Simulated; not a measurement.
# W2Zn6, BLYP: a self-consistent calculation at fixed positions

Program: an electronic-structure code (development build), plane waves with its own PAW datasets. The cell is a known structure type with other elements put in, at an estimated volume. It was generated, and needn't be a real material.

## Input

Lengths are in Å, energies in eV and positions fractional. Keys for the starting density, mixing and convergence are left out.

```yaml
crystal:
  lattice:
    - [2.322419, 4.022546, 0.0]
    - [-2.322419, 4.022546, 0.0]
    - [0.0, 0.0, 4.43665]
  atoms:
    - { symbol: W, position: [0.3333, 0.3334, 0.25] }
    - { symbol: W, position: [0.6666, 0.6667, 0.75] }
    - { symbol: Zn, position: [0.833, 0.833, 0.25] }
    - { symbol: Zn, position: [0.167, 0.666, 0.75] }
    - { symbol: Zn, position: [0.334, 0.833, 0.25] }
    - { symbol: Zn, position: [0.167, 0.167, 0.75] }
    - { symbol: Zn, position: [0.833, 0.334, 0.25] }
    - { symbol: Zn, position: [0.666, 0.167, 0.75] }
kpoints:
  mp_grid: { grid: [5, 5, 4], shift: [0.0, 0.0, 0.0] }
magnetization:
  spin_polarized: false
scf:
  occupations: { method: fermi_dirac }
  lower_state_search: "off"
hamiltonian:
  pseudopotentials: { kind: paw }
  xc: blyp
basis:
  ecutwfc: 420
```

## Result

- Free energy: -40773.7062 eV per cell, -5096.7133 eV per atom (its zero depends on the PAW datasets)
- Energy extrapolated to zero smearing: -40773.6769 eV per cell
- Valence electrons: 100
- k-points at the start of the run: 27
- Spin: not polarised

Electrons near each atom are the smooth valence density's integral over a sphere (radii in Å: W 1.40, Zn 1.40). The spheres may overlap, only waves up to 11 Å⁻¹ are summed, and the values aren't ionic charges.

| Atom | Electrons |
|---|---|
| W 1 | 13.52 |
| W 2 | 13.52 |
| Zn 3 | 12.76 |
| Zn 4 | 12.76 |
| Zn 5 | 12.76 |
| Zn 6 | 12.76 |
| Zn 7 | 12.76 |
| Zn 8 | 12.76 |

Long-wave Fourier components of the smooth valence density, as its integral over the cell times exp(-iG·r), in electrons:

| h k l | d, Å | Re | Im |
|---|---|---|---|
| 0 1 0 | 4.022 | -0.17 | 0.00 |
| 1 0 0 | 4.022 | -0.17 | 0.00 |
| 1 1 0 | 4.022 | -0.17 | 0.00 |
| 0 1 1 | 2.980 | 1.81 | 0.00 |
| 0 1 -1 | 2.980 | -1.81 | 0.00 |
| 1 0 1 | 2.980 | 1.81 | 0.00 |
| 1 0 -1 | 2.980 | -1.81 | 0.00 |
| 1 1 1 | 2.980 | -1.81 | 0.00 |
| 1 1 -1 | 2.980 | 1.81 | 0.00 |
| 1 -1 0 | 2.322 | -4.13 | 0.01 |
| 1 2 0 | 2.322 | -4.13 | 0.00 |
| 2 1 0 | 2.322 | -4.13 | 0.00 |
| 0 0 2 | 2.218 | -51.3 | 0.00 |
| 0 2 0 | 2.011 | -23.1 | 0.00 |

This state isn't known to be the ground state.
